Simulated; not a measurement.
# Pb2Cr2F4, PBE: a self-consistent calculation at fixed positions

Program: an electronic-structure code (development build), plane waves with its own PAW datasets. The cell is a known structure type with other elements put in, at an estimated volume. It was generated, and needn't be a real material.

## Input

Lengths are in Å, energies in eV and positions fractional. Keys for the starting density, mixing and convergence are left out.

```yaml
crystal:
  lattice:
    - [3.79721088, 0.0, 0.0]
    - [0.0, 4.27295416, 0.0]
    - [0.0, 0.0, 8.41587692]
  atoms:
    - { symbol: Pb, position: [0.25, 0.75, 0.32245] }
    - { symbol: Pb, position: [0.75, 0.25, 0.67755] }
    - { symbol: Cr, position: [0.75, 0.25, 0.0906], spin: 3, spin_axis: [0.0, 0.0, 1.0] }
    - { symbol: Cr, position: [0.25, 0.75, 0.9094], spin: -3, spin_axis: [0.0, 0.0, 1.0] }
    - { symbol: F, position: [0.75, 0.75, 0.0557] }
    - { symbol: F, position: [0.25, 0.25, 0.9443] }
    - { symbol: F, position: [0.75, 0.25, 0.3473] }
    - { symbol: F, position: [0.25, 0.75, 0.6527] }
kpoints:
  mp_grid: { grid: [5, 4, 2], shift: [0.0, 0.0, 0.0] }
magnetization:
  noncollinear: true
  spin_orbit: false
scf:
  occupations: { method: fermi_dirac }
hamiltonian:
  pseudopotentials: { kind: paw }
  xc: pbe
basis:
  ecutwfc: 420
```

## Result

- Free energy: -33799.4750 eV per cell, -4224.9344 eV per atom (its zero depends on the PAW datasets)
- Energy extrapolated to zero smearing: -33799.4147 eV per cell
- Valence electrons: 84
- k-points at the start of the run: 18
- Spin: spinor wavefunctions
- Total spin moment of the cell: about (0.0, 0.0, 0.0) μB

Electrons near each atom are the smooth valence density's integral over a sphere (radii in Å: Pb 1.40, Cr 1.40, F 0.96). The spheres may overlap, only waves up to 11 Å⁻¹ are summed, and the values aren't ionic charges. The spin moments are the program's own, under a smooth weight round each atom that overlaps its neighbours', so an atom can show some of a neighbour's spin and they needn't add up to the total.

| Atom | Electrons | Spin moment (x, y, z), μB |
|---|---|---|
| Pb 1 | 11.82 | 0.00, 0.00, 0.00 |
| Pb 2 | 11.82 | 0.00, 0.00, 0.00 |
| Cr 3 | 13.04 | 0.00, 0.00, 3.56 |
| Cr 4 | 13.04 | 0.00, 0.00, -3.56 |
| F 5 | 6.72 | 0.00, 0.00, 0.04 |
| F 6 | 6.72 | 0.00, 0.00, -0.04 |
| F 7 | 6.64 | 0.00, 0.00, 0.14 |
| F 8 | 6.64 | 0.00, 0.00, -0.14 |

Long-wave Fourier components of the smooth valence density, as its integral over the cell times exp(-iG·r), in electrons:

| h k l | d, Å | Re | Im |
|---|---|---|---|
| 0 0 1 | 8.416 | 15.8 | 0.00 |
| 0 0 2 | 4.208 | 2.48 | 0.00 |
| 0 1 1 | 3.810 | -0.86 | 0.00 |
| 0 1 -1 | 3.810 | 0.86 | 0.00 |
| 1 0 1 | 3.461 | 9.24 | 0.00 |
| 1 0 -1 | 3.461 | -9.24 | 0.00 |
| 0 1 2 | 2.998 | -11.5 | 0.00 |
| 0 1 -2 | 2.998 | 11.5 | 0.00 |
| 1 1 0 | 2.838 | 32.3 | 0.00 |
| 1 -1 0 | 2.838 | -32.3 | 0.00 |
| 1 0 2 | 2.819 | 24.1 | 0.00 |
| 1 0 -2 | 2.819 | -24.1 | 0.00 |
| 0 0 3 | 2.805 | 26.4 | 0.00 |
| 1 1 1 | 2.689 | -6.52 | 0.00 |

This state isn't known to be the ground state.
